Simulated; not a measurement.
# Sm2As2, RPBE +U: a self-consistent calculation at fixed positions

Program: an electronic-structure code (development build), plane waves with its own PAW datasets. The cell is strained, with displaced atoms. It was generated, and needn't be a real material.

## Input

Lengths are in Å, energies in eV and positions fractional. Keys for the starting density, mixing and convergence are left out.

```yaml
crystal:
  lattice:
    - [-2.990407, 6.00075, 3.003497]
    - [2.996315, 0.006656, 2.996093]
    - [2.996641, 3.000327, 0.00633]
  atoms:
    - { symbol: Sm, position: [0.987969, 0.027657, 0.97163] }
    - { symbol: Sm, position: [0.505507, 0.528945, 0.967796] }
    - { symbol: As, position: [0.256154, 0.797943, 0.472089] }
    - { symbol: As, position: [0.750216, 0.233195, 0.494514] }
kpoints:
  mp_grid: { grid: [3, 5, 5], shift: [0.5, 0.0, 0.5] }
magnetization:
  spin_polarized: false
scf:
  occupations: { method: cold, width: 0.0946 }
hamiltonian:
  pseudopotentials: { kind: paw }
  xc: rpbe
  hubbard:
    projectors: all-electron-ortho-atomic
    sites: [{ species: Sm, l: f, u_eff: 3.0 }]
basis:
  ecutwfc: 420
```

## Result

- Free energy: -26227.6280 eV per cell, -6556.9070 eV per atom (its zero depends on the PAW datasets)
- Energy extrapolated to zero smearing: -26227.6319 eV per cell
- Valence electrons: 62
- k-points at the start of the run: 38
- Spin: not polarised

Electrons near each atom are the smooth valence density's integral over a sphere (radii in Å: Sm 1.40, As 1.40). The spheres may overlap, only waves up to 11 Å⁻¹ are summed, and the values aren't ionic charges.

| Atom | Electrons |
|---|---|
| Sm 1 | 13.69 |
| Sm 2 | 13.70 |
| As 3 | 14.11 |
| As 4 | 14.22 |

Eigenvalues of the Hubbard occupation matrices (for one spin):

- Sm 1 4f: 0.00 0.00 0.01 0.01 0.78 0.96 0.98
- Sm 2 4f: 0.00 0.00 0.01 0.01 0.77 0.96 0.98

Long-wave Fourier components of the smooth valence density, as its integral over the cell times exp(-iG·r), in electrons:

| h k l | d, Å | Re | Im |
|---|---|---|---|
| 1 0 0 | 6.923 | -0.55 | 1.53 |
| 0 1 1 | 3.615 | -3.02 | -0.16 |
| 1 0 1 | 3.613 | -1.36 | 0.74 |
| 0 1 0 | 3.610 | 4.60 | -0.39 |
| 1 1 1 | 3.466 | -2.18 | 0.94 |
| 2 0 0 | 3.461 | -2.54 | 1.69 |
| 0 0 1 | 3.456 | -2.61 | 1.42 |
| 1 -1 0 | 3.455 | -2.45 | 2.19 |
| 2 0 1 | 2.999 | 36.9 | 5.24 |
| 1 -1 -1 | 2.995 | 37.3 | -0.41 |
| 1 1 0 | 2.995 | 36.6 | -5.01 |
| 2 1 1 | 2.755 | 3.12 | 1.50 |
| 2 -1 0 | 2.748 | -3.50 | 1.45 |
| 1 0 -1 | 2.746 | 1.85 | 0.82 |

A later search on this cell and these settings reached a lower state, so the state above isn't the ground state.
